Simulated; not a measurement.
# K2OsCl6, a composed functional: a self-consistent calculation at fixed positions

Program: an electronic-structure code (development build), plane waves with its own PAW datasets. The cell is strained, with displaced atoms. It was generated, and needn't be a real material.

## Input

Lengths are in Å, energies in eV and positions fractional. Keys for the starting density, mixing and convergence are left out.

```yaml
crystal:
  lattice:
    - [-0.146748, 4.868069, 4.942071]
    - [4.888007, -0.145768, 4.941092]
    - [4.75221, 4.731293, -0.009971]
  atoms:
    - { symbol: K, position: [0.260135, 0.254777, 0.264919] }
    - { symbol: K, position: [0.747816, 0.726722, 0.780026] }
    - { symbol: Os, position: [0.992993, 0.010108, 0.025218] }
    - { symbol: Cl, position: [0.752147, 0.23621, 0.255557] }
    - { symbol: Cl, position: [0.239373, 0.760467, 0.23625] }
    - { symbol: Cl, position: [0.250769, 0.756893, 0.752229] }
    - { symbol: Cl, position: [0.771021, 0.260818, 0.748518] }
    - { symbol: Cl, position: [0.216867, 0.245389, 0.770201] }
    - { symbol: Cl, position: [0.764042, 0.741082, 0.25395] }
kpoints:
  mp_grid: { grid: [2, 2, 2], shift: [0, 0, 0] }
magnetization:
  spin_polarized: false
scf:
  occupations: { method: fermi_dirac }
hamiltonian:
  pseudopotentials: { kind: paw }
  xc:
    exchange: hjs_pbesol
    correlation: pbesol
    exx: { coeff: 0.17, omega: 0.227 }
basis:
  ecutwfc: 420
```

## Result

The hybrid ran on the mesh above. Its free energy and density were then corrected to a 3×3×3 mesh, by adding the change that a PBEsol run showed between the two meshes.

- Free energy: -20716.8632 eV per cell, -2301.8737 eV per atom (its zero depends on the PAW datasets)
- Valence electrons: 76
- k-points at the start of the run: 8
- Spin: not polarised

Electrons near each atom are the smooth valence density's integral over a sphere (radii in Å: K 1.40, Os 1.40, Cl 1.28). The spheres may overlap, only waves up to 11 Å⁻¹ are summed, and the values aren't ionic charges.

| Atom | Electrons |
|---|---|
| K 1 | 7.79 |
| K 2 | 7.79 |
| Os 3 | 14.85 |
| Cl 4 | 6.29 |
| Cl 5 | 6.28 |
| Cl 6 | 6.17 |
| Cl 7 | 6.20 |
| Cl 8 | 6.28 |
| Cl 9 | 6.19 |

Long-wave Fourier components of the smooth valence density, as the integral over the cell of the density times exp(-iG·r), in electrons:

| h k l | d, Å | Re | Im |
|---|---|---|---|
| 1 0 0 | 5.772 | 15.7 | 0.66 |
| 0 1 0 | 5.770 | 12.6 | -0.83 |
| 0 0 1 | 5.558 | 14.6 | -2.08 |
| 1 1 1 | 5.543 | 17.2 | -2.34 |
| 1 1 0 | 4.947 | 9.78 | -2.77 |
| 0 1 1 | 4.887 | 9.34 | -2.18 |
| 1 0 1 | 4.867 | 9.77 | 0.14 |
| 1 -1 0 | 3.553 | 13.0 | 0.28 |
| 1 0 -1 | 3.481 | 12.9 | 1.49 |
| 1 2 1 | 3.473 | 12.5 | -4.67 |
| 0 1 -1 | 3.472 | 12.7 | 3.55 |
| 2 1 1 | 3.466 | 13.3 | -3.06 |
| 1 1 2 | 3.353 | 12.0 | -6.12 |
| 1 -1 -1 | 2.998 | 10.1 | 2.52 |

This state isn't known to be the ground state.
